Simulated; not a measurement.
# Pb2F2Br2, r2SCAN: a self-consistent calculation at fixed positions

Program: an electronic-structure code (development build), plane waves with its own PAW datasets. The cell is a slab in vacuum. It was generated, and needn't be a real material.

## Input

Lengths are in Å, energies in eV and positions fractional. Keys for the starting density, mixing and convergence are left out.

```yaml
crystal:
  lattice:
    - [4.233433, 0.0, 0.0]
    - [0.069703, 4.094019, 0.0]
    - [0.0, 0.0, 16.083088]
  atoms:
    - { symbol: Pb, position: [0.321443, 0.28514, 0.315838] }
    - { symbol: Pb, position: [0.764686, 0.776326, 0.131283] }
    - { symbol: F, position: [0.256648, 0.75612, 0.21765] }
    - { symbol: F, position: [0.762955, 0.247662, 0.219049] }
    - { symbol: Br, position: [0.253834, 0.264231, 0.071296] }
    - { symbol: Br, position: [0.799426, 0.726305, 0.381095] }
kpoints:
  mp_grid: { grid: [4, 5, 1], shift: [0.0, 0.5, 0.0] }
magnetization:
  spin_polarized: false
scf:
  occupations: { method: fermi_dirac }
  lower_state_search: "off"
hamiltonian:
  pseudopotentials: { kind: paw }
  xc: r2scan
basis:
  ecutwfc: 500
```

## Result

- Free energy: -31051.7912 eV per cell, -5175.2985 eV per atom (its zero depends on the PAW datasets)
- Energy extrapolated to zero smearing: -31051.7912 eV per cell
- Valence electrons: 56
- k-points at the start of the run: 11
- Spin: not polarised

Electrons near each atom are the smooth valence density's integral over a sphere (radii in Å: Pb 1.40, F 0.96, Br 1.40). The spheres may overlap, only waves up to 11 Å⁻¹ are summed, and the values aren't ionic charges.

| Atom | Electrons |
|---|---|
| Pb 1 | 11.74 |
| Pb 2 | 11.77 |
| F 3 | 6.70 |
| F 4 | 6.72 |
| Br 5 | 6.13 |
| Br 6 | 6.12 |

Long-wave Fourier components of the smooth valence density, as the integral over the cell of the density times exp(-iG·r), in electrons:

| h k l | d, Å | Re | Im |
|---|---|---|---|
| 0 0 1 | 16.083 | 7.68 | -43.6 |
| 0 0 2 | 8.041 | -17.6 | -7.21 |
| 0 0 3 | 5.361 | -1.09 | -1.81 |
| 1 0 0 | 4.233 | -1.76 | 0.67 |
| 0 1 0 | 4.094 | -1.24 | 0.05 |
| 1 0 1 | 4.093 | 1.25 | 4.67 |
| 1 0 -1 | 4.093 | 1.15 | 0.66 |
| 0 0 4 | 4.021 | -6.73 | -2.69 |
| 0 1 1 | 3.967 | 1.49 | 3.95 |
| 0 1 -1 | 3.967 | 2.60 | 1.93 |
| 1 0 2 | 3.746 | 10.1 | 0.06 |
| 1 0 -2 | 3.746 | -5.41 | 4.97 |
| 0 1 2 | 3.648 | 8.80 | -0.25 |
| 0 1 -2 | 3.648 | -7.58 | 6.30 |

This state isn't known to be the ground state.
